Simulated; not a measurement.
# In4Ni2S8, a composed functional: a self-consistent calculation at fixed positions

Program: an electronic-structure code (development build), plane waves with its own PAW datasets. The cell is strained, with displaced atoms. It was generated, and needn't be a real material.

## Input

Lengths are in Å, energies in eV and positions fractional. Keys for the starting density, mixing and convergence are left out.

```yaml
crystal:
  lattice:
    - [0.116081, 5.235587, 5.173945]
    - [5.253408, 0.008554, 5.281473]
    - [5.34291, 5.432616, -0.080948]
  atoms:
    - { symbol: In, position: [0.635984, 0.626438, 0.602102] }
    - { symbol: In, position: [0.119547, 0.632427, 0.611593] }
    - { symbol: In, position: [0.61535, 0.621739, 0.145139] }
    - { symbol: In, position: [0.597339, 0.131568, 0.635694] }
    - { symbol: Ni, position: [0.009022, 0.014855, 0.969442] }
    - { symbol: Ni, position: [0.218417, 0.27067, 0.264398] }
    - { symbol: S, position: [0.393928, 0.380944, 0.380251] }
    - { symbol: S, position: [0.39767, 0.883652, 0.859548] }
    - { symbol: S, position: [0.402365, 0.379295, 0.851637] }
    - { symbol: S, position: [0.86321, 0.40535, 0.863947] }
    - { symbol: S, position: [0.849262, 0.366901, 0.39839] }
    - { symbol: S, position: [0.864122, 0.868482, 0.859339] }
    - { symbol: S, position: [0.414677, 0.82563, 0.381084] }
    - { symbol: S, position: [0.852382, 0.874095, 0.409472] }
kpoints:
  mp_grid: { grid: [3, 3, 3], shift: [0.5, 0.0, 0.5] }
magnetization:
  spin_polarized: false
scf:
  occupations: { method: fermi_dirac, width: 0.0275 }
  lower_state_search: "off"
hamiltonian:
  pseudopotentials: { kind: paw }
  xc: { exchange: r2scan, correlation: pbesol }
basis:
  ecutwfc: 500
```

## Result

- Free energy: -41456.8296 eV per cell, -2961.2021 eV per atom (its zero depends on the PAW datasets)
- Energy extrapolated to zero smearing: -41456.8027 eV per cell
- Valence electrons: 136
- k-points at the start of the run: 14
- Spin: not polarised

Electrons near each atom are the smooth valence density's integral over a sphere (radii in Å: In 1.40, Ni 1.38, S 1.32). The spheres may overlap, only waves up to 11 Å⁻¹ are summed, and the values aren't ionic charges.

| Atom | Electrons |
|---|---|
| In 1 | 11.62 |
| In 2 | 11.48 |
| In 3 | 11.56 |
| In 4 | 11.65 |
| Ni 5 | 17.18 |
| Ni 6 | 17.20 |
| S 7 | 5.51 |
| S 8 | 5.46 |
| S 9 | 5.40 |
| S 10 | 5.40 |
| S 11 | 5.54 |
| S 12 | 5.40 |
| S 13 | 5.57 |
| S 14 | 5.47 |

Long-wave Fourier components of the smooth valence density, as its integral over the cell times exp(-iG·r), in electrons:

| h k l | d, Å | Re | Im |
|---|---|---|---|
| 0 0 1 | 6.235 | -5.96 | 3.02 |
| 1 1 1 | 6.111 | -0.70 | -0.69 |
| 0 1 0 | 6.097 | -3.08 | -0.83 |
| 1 0 0 | 5.934 | -0.30 | 1.17 |
| 1 0 1 | 5.324 | 1.28 | 0.05 |
| 1 1 0 | 5.266 | -1.11 | -3.48 |
| 0 1 1 | 5.237 | 4.54 | 5.30 |
| 0 1 -1 | 3.813 | 29.3 | -9.46 |
| 1 1 2 | 3.809 | 29.7 | 2.95 |
| 1 2 1 | 3.725 | 29.7 | -4.78 |
| 1 0 -1 | 3.702 | 28.6 | -1.93 |
| 2 1 1 | 3.679 | 29.2 | 2.61 |
| 1 -1 0 | 3.663 | 29.3 | 3.20 |
| 1 0 2 | 3.268 | 24.4 | 28.2 |

This state isn't known to be the ground state.
